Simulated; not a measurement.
# AuLa, HSE06: a self-consistent calculation at fixed positions

Program: an electronic-structure code (development build), plane waves with its own PAW datasets. The cell is a known structure type with other elements put in, at an estimated volume. It was generated, and needn't be a real material.

## Input

Lengths are in Å, energies in eV and positions fractional. Keys for the starting density, mixing and convergence are left out.

```yaml
crystal:
  lattice:
    - [3.735111, 0.0, 0.0]
    - [0.0, 3.735111, 0.0]
    - [0.0, 0.0, 3.735111]
  atoms:
    - { symbol: Au, position: [0.0, 0.0, 0.0] }
    - { symbol: La, position: [0.5, 0.5, 0.5] }
kpoints:
  mp_grid: { grid: [3, 3, 3], shift: [0, 0, 0] }
magnetization:
  spin_polarized: false
scf:
  occupations: { method: gaussian, width: 0.013 }
hamiltonian:
  pseudopotentials: { kind: paw }
  xc: hse06
basis:
  ecutwfc: 420
```

## Result

The hybrid ran on the mesh above. Its free energy and density were then corrected to a 5×5×5 mesh, by adding the change that a PBE run showed between the two meshes.

- Free energy: -19408.2781 eV per cell, -9704.1391 eV per atom (its zero depends on the PAW datasets)
- Valence electrons: 30
- k-points at the start of the run: 4
- Spin: not polarised

Electrons near each atom are the smooth valence density's integral over a sphere (radii in Å: Au 1.40, La 1.40). The spheres may overlap, only waves up to 11 Å⁻¹ are summed, and the values aren't ionic charges.

| Atom | Electrons |
|---|---|
| Au 1 | 17.91 |
| La 2 | 8.16 |

Long-wave Fourier components of the smooth valence density, as the integral over the cell of the density times exp(-iG·r), in electrons:

| h k l | d, Å | Re | Im |
|---|---|---|---|
| 0 0 1 | 3.735 | 8.44 | 0.00 |
| 0 1 0 | 3.735 | 8.44 | 0.00 |
| 1 0 0 | 3.735 | 8.44 | 0.00 |
| 0 1 1 | 2.641 | 13.4 | 0.00 |
| 0 1 -1 | 2.641 | 13.4 | 0.00 |
| 1 0 1 | 2.641 | 13.4 | 0.00 |
| 1 0 -1 | 2.641 | 13.4 | 0.00 |
| 1 1 0 | 2.641 | 13.4 | 0.00 |
| 1 -1 0 | 2.641 | 13.4 | 0.00 |
| 1 1 1 | 2.156 | 5.94 | 0.00 |
| 1 1 -1 | 2.156 | 5.94 | 0.00 |
| 1 -1 1 | 2.156 | 5.94 | 0.00 |
| 1 -1 -1 | 2.156 | 5.94 | 0.00 |
| 0 0 2 | 1.868 | 7.19 | 0.00 |

A later search on this cell and these settings reached a state 7.6 meV per atom lower, so the state above isn't the ground state.
